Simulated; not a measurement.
# Al6K2H6, a composed functional: a self-consistent calculation at fixed positions

Program: an electronic-structure code (development build), plane waves with its own PAW datasets. The cell is a known structure type with other elements put in, at an estimated volume. It was generated, and needn't be a real material.

## Input

Lengths are in Å, energies in eV and positions fractional. Keys for the starting density, mixing and convergence are left out.

```yaml
crystal:
  lattice:
    - [0.0, 4.804733, 4.804733]
    - [4.804733, 0.0, 4.804733]
    - [4.804733, 4.804733, 0.0]
  atoms:
    - { symbol: Al, position: [0.8622, 0.1378, 0.1378] }
    - { symbol: Al, position: [0.1378, 0.8622, 0.1378] }
    - { symbol: Al, position: [0.1378, 0.8622, 0.8622] }
    - { symbol: Al, position: [0.8622, 0.1378, 0.8622] }
    - { symbol: Al, position: [0.1378, 0.1378, 0.8622] }
    - { symbol: Al, position: [0.8622, 0.8622, 0.1378] }
    - { symbol: K, position: [0.25, 0.25, 0.25] }
    - { symbol: K, position: [0.75, 0.75, 0.75] }
    - { symbol: H, position: [0.7428, 0.2572, 0.2572] }
    - { symbol: H, position: [0.2572, 0.7428, 0.2572] }
    - { symbol: H, position: [0.2572, 0.7428, 0.7428] }
    - { symbol: H, position: [0.7428, 0.2572, 0.7428] }
    - { symbol: H, position: [0.2572, 0.2572, 0.7428] }
    - { symbol: H, position: [0.7428, 0.7428, 0.2572] }
kpoints:
  mp_grid: { grid: [3, 3, 3], shift: [0.0, 0.0, 0.0] }
magnetization:
  spin_polarized: false
scf:
  occupations: { method: fermi_dirac, width: 0.018 }
  lower_state_search: "off"
hamiltonian:
  pseudopotentials: { kind: paw }
  xc: { exchange: r2scan, correlation: pbesol }
basis:
  ecutwfc: 500
```

## Result

- Free energy: -6394.0894 eV per cell, -456.7207 eV per atom (its zero depends on the PAW datasets)
- Energy extrapolated to zero smearing: -6394.0894 eV per cell
- Valence electrons: 42
- k-points at the start of the run: 4
- Spin: not polarised

Electrons near each atom are the smooth valence density's integral over a sphere (radii in Å: Al 1.40, K 1.40, H 0.66). The spheres may overlap, only waves up to 11 Å⁻¹ are summed, and the values aren't ionic charges.

| Atom | Electrons |
|---|---|
| Al 1 | 4.61 |
| Al 2 | 4.61 |
| Al 3 | 4.61 |
| Al 4 | 4.61 |
| Al 5 | 4.61 |
| Al 6 | 4.61 |
| K 7 | 7.82 |
| K 8 | 7.82 |
| H 9 | 0.89 |
| H 10 | 0.89 |
| H 11 | 0.89 |
| H 12 | 0.89 |
| H 13 | 0.89 |
| H 14 | 0.89 |

Long-wave Fourier components of the smooth valence density, as its integral over the cell times exp(-iG·r), in electrons:

| h k l | d, Å | Re | Im |
|---|---|---|---|
| 0 0 1 | 5.548 | 7.44 | 0.00 |
| 0 1 0 | 5.548 | 7.44 | 0.00 |
| 1 0 0 | 5.548 | 7.44 | 0.00 |
| 1 1 1 | 5.548 | 7.44 | 0.00 |
| 0 1 1 | 4.805 | -5.12 | 0.00 |
| 1 0 1 | 4.805 | -5.12 | 0.00 |
| 1 1 0 | 4.805 | -5.12 | 0.00 |
| 0 1 -1 | 3.397 | 11.0 | 0.00 |
| 1 0 -1 | 3.397 | 11.0 | 0.00 |
| 1 1 2 | 3.397 | 11.0 | 0.00 |
| 1 -1 0 | 3.397 | 11.0 | 0.00 |
| 1 2 1 | 3.397 | 11.0 | 0.00 |
| 2 1 1 | 3.397 | 11.0 | 0.00 |
| 0 1 2 | 2.897 | 0.71 | 0.00 |

This state isn't known to be the ground state.
